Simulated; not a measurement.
# Pd, PBE: a self-consistent calculation at fixed positions

Program: an electronic-structure code (development build), plane waves with its own PAW datasets. The system is an isolated atom, molecule or cluster in a periodic box.

## Input

Lengths are in Å, energies in eV and positions fractional. Keys for the starting density, mixing and convergence are left out.

```yaml
crystal:
  lattice:
    - [7.76093, 0.0, 0.0]
    - [0.0, 7.76093, 0.0]
    - [0.0, 0.0, 7.76093]
  atoms:
    - { symbol: Pd, position: [0.5, 0.5, 0.5], spin: 2.0 }
kpoints:
  mp_grid: { grid: [1, 1, 1], shift: [0.0, 0.0, 0.0] }
magnetization:
  spin_polarized: true
scf:
  occupations: { method: fermi_dirac }
hamiltonian:
  pseudopotentials: { kind: paw }
  xc: pbe
basis:
  ecutwfc: 420
```

## Result

- Free energy: -6969.1692 eV per cell, -6969.1692 eV per atom (its zero depends on the PAW datasets)
- Energy extrapolated to zero smearing: -6969.1250 eV per cell
- Valence electrons: 18
- k-points at the start of the run: 1
- Spin: collinear, with every site's spin moment under 0.01 μB

Electrons near each atom are the smooth valence density's integral over a sphere (radii in Å: Pd 1.40). The spheres may overlap, only waves up to 11 Å⁻¹ are summed, and the values aren't ionic charges.

| Atom | Electrons |
|---|---|
| Pd 1 | 16.97 |

Long-wave Fourier components of the smooth valence density, as its integral over the cell times exp(-iG·r), in electrons:

| h k l | d, Å | Re | Im |
|---|---|---|---|
| 0 0 1 | 7.761 | -16.8 | 0.00 |
| 0 1 0 | 7.761 | -16.8 | 0.00 |
| 1 0 0 | 7.761 | -16.8 | 0.00 |
| 0 1 1 | 5.488 | 15.7 | 0.00 |
| 0 1 -1 | 5.488 | 15.7 | 0.00 |
| 1 0 1 | 5.488 | 15.7 | 0.00 |
| 1 0 -1 | 5.488 | 15.7 | 0.00 |
| 1 1 0 | 5.488 | 15.7 | 0.00 |
| 1 -1 0 | 5.488 | 15.7 | 0.00 |
| 1 1 1 | 4.481 | -14.7 | 0.00 |
| 1 1 -1 | 4.481 | -14.7 | 0.00 |
| 1 -1 1 | 4.481 | -14.7 | 0.00 |
| 1 -1 -1 | 4.481 | -14.7 | 0.00 |
| 0 0 2 | 3.881 | 13.8 | 0.00 |

This state isn't known to be the ground state.
